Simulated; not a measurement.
# Ba5Cd2Sb4O2, r2SCAN: a self-consistent calculation at fixed positions

Program: an electronic-structure code (development build), plane waves with its own PAW datasets. The cell is strained, with displaced atoms. It was generated, and needn't be a real material.

## Input

Lengths are in Å, energies in eV and positions fractional. Keys for the starting density, mixing and convergence are left out.

```yaml
crystal:
  lattice:
    - [0.00276, 4.992132, -0.001009]
    - [8.751824, -2.491237, 0.034834]
    - [-0.384843, 2.49772, -9.154469]
  atoms:
    - { symbol: Ba, position: [0.997646, 0.36038, 0.301992] }
    - { symbol: Ba, position: [0.066542, 0.649252, 0.681938] }
    - { symbol: Ba, position: [0.342362, 0.917589, 0.346461] }
    - { symbol: Ba, position: [0.674905, 0.054606, 0.654098] }
    - { symbol: Ba, position: [0.99026, 0.008704, 0.997408] }
    - { symbol: Cd, position: [0.223847, 0.368976, 0.838445] }
    - { symbol: Cd, position: [0.731026, 0.611311, 0.142467] }
    - { symbol: Sb, position: [0.402187, 0.743607, 0.984651] }
    - { symbol: Sb, position: [0.675285, 0.277388, 0.992444] }
    - { symbol: Sb, position: [0.426903, 0.404745, 0.569206] }
    - { symbol: Sb, position: [0.595279, 0.632862, 0.416001] }
    - { symbol: O, position: [0.126179, 0.943045, 0.715551] }
    - { symbol: O, position: [0.902536, 0.084098, 0.303936] }
kpoints:
  mp_grid: { grid: [4, 2, 2], shift: [0.5, 0.0, 0.0] }
magnetization:
  spin_polarized: false
scf:
  occupations: { method: fermi_dirac }
  lower_state_search: "off"
hamiltonian:
  pseudopotentials: { kind: paw }
  xc: r2scan
basis:
  ecutwfc: 500
```

## Result

- Free energy: -73503.5272 eV per cell, -5654.1175 eV per atom (its zero depends on the PAW datasets)
- Energy extrapolated to zero smearing: -73503.5249 eV per cell
- Valence electrons: 162
- k-points at the start of the run: 8
- Spin: not polarised

Electrons near each atom are the smooth valence density's integral over a sphere (radii in Å: Ba 1.40, Cd 1.40, Sb 1.40, O 0.95). The spheres may overlap, only waves up to 11 Å⁻¹ are summed, and the values aren't ionic charges.

| Atom | Electrons |
|---|---|
| Ba 1 | 7.41 |
| Ba 2 | 7.43 |
| Ba 3 | 7.34 |
| Ba 4 | 7.34 |
| Ba 5 | 7.41 |
| Cd 6 | 18.83 |
| Cd 7 | 18.78 |
| Sb 8 | 13.14 |
| Sb 9 | 13.20 |
| Sb 10 | 13.47 |
| Sb 11 | 13.48 |
| O 12 | 5.59 |
| O 13 | 5.57 |

Long-wave Fourier components of the smooth valence density, as its integral over the cell times exp(-iG·r), in electrons:

| h k l | d, Å | Re | Im |
|---|---|---|---|
| 0 0 1 | 9.152 | 14.4 | 2.22 |
| 0 1 0 | 8.744 | -27.1 | 1.29 |
| 0 1 -1 | 6.473 | -17.1 | -4.16 |
| 0 1 1 | 6.182 | 16.9 | -0.68 |
| 1 0 0 | 4.659 | -14.5 | 2.84 |
| 1 -1 1 | 4.657 | -17.1 | -2.02 |
| 1 0 1 | 4.631 | 39.2 | 7.87 |
| 1 -1 0 | 4.627 | 21.2 | 9.45 |
| 0 0 2 | 4.576 | 9.48 | 3.79 |
| 0 2 0 | 4.372 | -0.72 | 2.06 |
| 0 1 -2 | 4.133 | -17.4 | -0.20 |
| 0 2 -1 | 4.018 | 5.39 | 1.70 |
| 0 1 2 | 3.980 | 5.44 | 6.51 |
| 0 2 1 | 3.876 | -49.1 | 1.24 |

This state isn't known to be the ground state.
